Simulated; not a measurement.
# Co2Sn4, PBE: a self-consistent calculation at fixed positions

Program: an electronic-structure code (development build), plane waves with its own PAW datasets. The cell is a known structure type with other elements put in, then strained and with its atoms displaced. It was generated, and needn't be a real material.

## Input

Lengths are in Å, energies in eV and positions fractional. Keys for the starting density, mixing and convergence are left out.

```yaml
crystal:
  lattice:
    - [-3.189577, 3.221703, 2.747371]
    - [3.131839, -3.287202, 2.756859]
    - [3.375463, 3.473087, -2.827444]
  atoms:
    - { symbol: Co, position: [0.254815, 0.310181, 0.024099] }
    - { symbol: Co, position: [0.6867, 0.716218, 0.976178] }
    - { symbol: Sn, position: [0.706667, 0.191064, 0.837963] }
    - { symbol: Sn, position: [0.148262, 0.339112, 0.532094] }
    - { symbol: Sn, position: [0.41471, 0.879054, 0.214327] }
    - { symbol: Sn, position: [0.771936, 0.584814, 0.467106] }
kpoints:
  mp_grid: { grid: [4, 4, 4], shift: [0.0, 0.0, 0.5] }
magnetization:
  spin_polarized: false
scf:
  occupations: { method: fermi_dirac }
  lower_state_search: "off"
hamiltonian:
  pseudopotentials: { kind: paw }
  xc: pbe
basis:
  ecutwfc: 420
```

## Result

- Free energy: -34347.9681 eV per cell, -5724.6614 eV per atom (its zero depends on the PAW datasets)
- Energy extrapolated to zero smearing: -34347.8907 eV per cell
- Valence electrons: 90
- k-points at the start of the run: 32
- Spin: not polarised

Electrons near each atom are the smooth valence density's integral over a sphere (radii in Å: Co 1.39, Sn 1.40). The spheres may overlap, only waves up to 11 Å⁻¹ are summed, and the values aren't ionic charges.

| Atom | Electrons |
|---|---|
| Co 1 | 16.71 |
| Co 2 | 16.67 |
| Sn 3 | 12.28 |
| Sn 4 | 12.30 |
| Sn 5 | 12.37 |
| Sn 6 | 12.28 |

Long-wave Fourier components of the smooth valence density, as its integral over the cell times exp(-iG·r), in electrons:

| h k l | d, Å | Re | Im |
|---|---|---|---|
| 0 0 1 | 4.796 | 16.4 | -1.43 |
| 1 -1 0 | 4.535 | 15.4 | 11.3 |
| 0 1 -1 | 4.297 | -4.46 | 3.73 |
| 1 0 -1 | 4.242 | -2.81 | -5.41 |
| 1 0 0 | 4.201 | -10.1 | 5.44 |
| 0 1 0 | 4.158 | -11.5 | -5.24 |
| 1 -1 1 | 3.343 | 10.5 | 8.72 |
| 1 -1 -1 | 3.249 | 14.0 | 6.78 |
| 1 1 -1 | 2.751 | 4.20 | -1.77 |
| 0 1 -2 | 2.697 | -19.7 | -2.88 |
| 1 0 -2 | 2.659 | 26.5 | 2.15 |
| 1 0 1 | 2.629 | -22.7 | 5.02 |
| 0 1 1 | 2.595 | 14.4 | -1.49 |
| 1 -2 1 | 2.582 | 17.1 | -5.77 |

This state isn't known to be the ground state.
